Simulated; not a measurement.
# Rb2I6Pd, a composed functional: a self-consistent calculation at fixed positions

Program: an electronic-structure code (development build), plane waves with its own PAW datasets. The cell is a known structure type with other elements put in, then strained and with its atoms displaced. It was generated, and needn't be a real material.

## Input

Lengths are in Å, energies in eV and positions fractional. Keys for the starting density, mixing and convergence are left out.

```yaml
crystal:
  lattice:
    - [0.029735, 5.409699, 5.322619]
    - [5.379343, -0.004021, 5.356375]
    - [5.432432, 5.496544, -0.05711]
  atoms:
    - { symbol: Rb, position: [0.259786, 0.241102, 0.254287] }
    - { symbol: Rb, position: [0.754688, 0.743513, 0.757374] }
    - { symbol: I, position: [0.253181, 0.235666, 0.751505] }
    - { symbol: I, position: [0.757234, 0.790996, 0.235885] }
    - { symbol: I, position: [0.763872, 0.229578, 0.250124] }
    - { symbol: I, position: [0.245134, 0.742704, 0.772717] }
    - { symbol: I, position: [0.246145, 0.759229, 0.238617] }
    - { symbol: I, position: [0.740532, 0.255345, 0.762782] }
    - { symbol: Pd, position: [0.986224, 0.004707, 0.989269] }
kpoints:
  mp_grid: { grid: [3, 3, 3], shift: [0.5, 0.5, 0.0] }
magnetization:
  spin_polarized: false
scf:
  occupations: { method: gaussian, width: 0.1634 }
  lower_state_search: "off"
hamiltonian:
  pseudopotentials: { kind: paw }
  xc: { exchange: r2scan, correlation: pbe }
basis:
  ecutwfc: 500
```

## Result

- Free energy: -58713.3782 eV per cell, -6523.7087 eV per atom (its zero depends on the PAW datasets)
- Energy extrapolated to zero smearing: -58713.3742 eV per cell
- Valence electrons: 138
- k-points at the start of the run: 14
- Spin: not polarised

Electrons near each atom are the smooth valence density's integral over a sphere (radii in Å: Rb 1.40, I 1.40, Pd 1.40). The spheres may overlap, only waves up to 11 Å⁻¹ are summed, and the values aren't ionic charges.

| Atom | Electrons |
|---|---|
| Rb 1 | 7.47 |
| Rb 2 | 7.46 |
| I 3 | 15.13 |
| I 4 | 15.25 |
| I 5 | 15.13 |
| I 6 | 15.14 |
| I 7 | 15.10 |
| I 8 | 15.14 |
| Pd 9 | 17.56 |

Long-wave Fourier components of the smooth valence density, as its integral over the cell times exp(-iG·r), in electrons:

| h k l | d, Å | Re | Im |
|---|---|---|---|
| 0 0 1 | 6.316 | 22.0 | 0.97 |
| 0 1 0 | 6.234 | 22.8 | -0.82 |
| 1 1 1 | 6.228 | 22.9 | 1.58 |
| 1 0 0 | 6.183 | 17.3 | 1.25 |
| 1 0 1 | 5.454 | 30.1 | -0.20 |
| 0 1 1 | 5.391 | 30.0 | -2.66 |
| 1 1 0 | 5.367 | 30.7 | 5.64 |
| 1 1 2 | 3.864 | -0.09 | 3.32 |
| 0 1 -1 | 3.858 | 0.29 | 7.34 |
| 1 0 -1 | 3.811 | -0.04 | 1.97 |
| 1 -1 0 | 3.805 | -0.33 | 2.43 |
| 1 2 1 | 3.796 | 1.29 | 2.03 |
| 2 1 1 | 3.794 | -0.16 | 2.81 |
| 1 0 2 | 3.311 | 12.8 | 2.40 |

This state isn't known to be the ground state.
